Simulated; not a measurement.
# Te4Pt2Cl2, r2SCAN: a self-consistent calculation at fixed positions

Program: an electronic-structure code (development build), plane waves with its own PAW datasets. The cell is a known structure type with other elements put in, then strained and with its atoms displaced. It was generated, and needn't be a real material.

## Input

Lengths are in Å, energies in eV and positions fractional. Keys for the starting density, mixing and convergence are left out.

```yaml
crystal:
  lattice:
    - [3.998157, 0.034667, -0.055933]
    - [1.94791, -5.602294, 0.053704]
    - [0.122064, 0.120754, -8.893766]
  atoms:
    - { symbol: Te, position: [0.666574, 0.771741, 0.948445] }
    - { symbol: Te, position: [0.373311, 0.232403, 0.465645] }
    - { symbol: Te, position: [0.387343, 0.190127, 0.048671] }
    - { symbol: Te, position: [0.621722, 0.752871, 0.526794] }
    - { symbol: Pt, position: [0.015763, 0.826441, 0.763344] }
    - { symbol: Pt, position: [0.930138, 0.16049, 0.25062] }
    - { symbol: Cl, position: [0.910069, 0.335254, 0.787102] }
    - { symbol: Cl, position: [0.139459, 0.713999, 0.224328] }
kpoints:
  mp_grid: { grid: [5, 3, 2], shift: [0.5, 0.5, 0.5] }
magnetization:
  spin_polarized: false
scf:
  occupations: { method: fermi_dirac }
  lower_state_search: "off"
hamiltonian:
  pseudopotentials: { kind: paw }
  xc: r2scan
total_charge: 2
basis:
  ecutwfc: 500
```

## Result

- Free energy: -55239.3478 eV per cell, -6904.9185 eV per atom (its zero depends on the PAW datasets)
- Energy extrapolated to zero smearing: -55239.2458 eV per cell
- Valence electrons: 112
- k-points at the start of the run: 15
- Spin: not polarised

Electrons near each atom are the smooth valence density's integral over a sphere (radii in Å: Te 1.40, Pt 1.40, Cl 1.28). The spheres may overlap, only waves up to 11 Å⁻¹ are summed, and the values aren't ionic charges.

| Atom | Electrons |
|---|---|
| Te 1 | 14.30 |
| Te 2 | 13.85 |
| Te 3 | 14.03 |
| Te 4 | 13.79 |
| Pt 5 | 16.95 |
| Pt 6 | 16.77 |
| Cl 7 | 6.03 |
| Cl 8 | 6.06 |

Long-wave Fourier components of the smooth valence density, as its integral over the cell times exp(-iG·r), in electrons:

| h k l | d, Å | Re | Im |
|---|---|---|---|
| 0 0 1 | 8.889 | 2.97 | -0.57 |
| 0 1 0 | 5.617 | 19.5 | 2.14 |
| 0 1 -1 | 4.809 | 31.8 | 5.04 |
| 0 1 1 | 4.690 | -23.4 | -2.24 |
| 0 0 2 | 4.444 | 4.44 | 4.56 |
| 1 0 0 | 3.786 | 1.54 | 5.33 |
| 1 1 0 | 3.745 | -15.6 | 2.96 |
| 0 1 -2 | 3.533 | -0.87 | 0.26 |
| 1 0 1 | 3.528 | -2.50 | 5.08 |
| 1 1 1 | 3.472 | -5.95 | -3.37 |
| 1 0 -1 | 3.440 | 10.8 | -0.73 |
| 0 1 2 | 3.439 | -6.59 | -0.85 |
| 1 1 -1 | 3.431 | 2.61 | 8.04 |
| 0 0 3 | 2.963 | -11.0 | -0.19 |

This state isn't known to be the ground state.
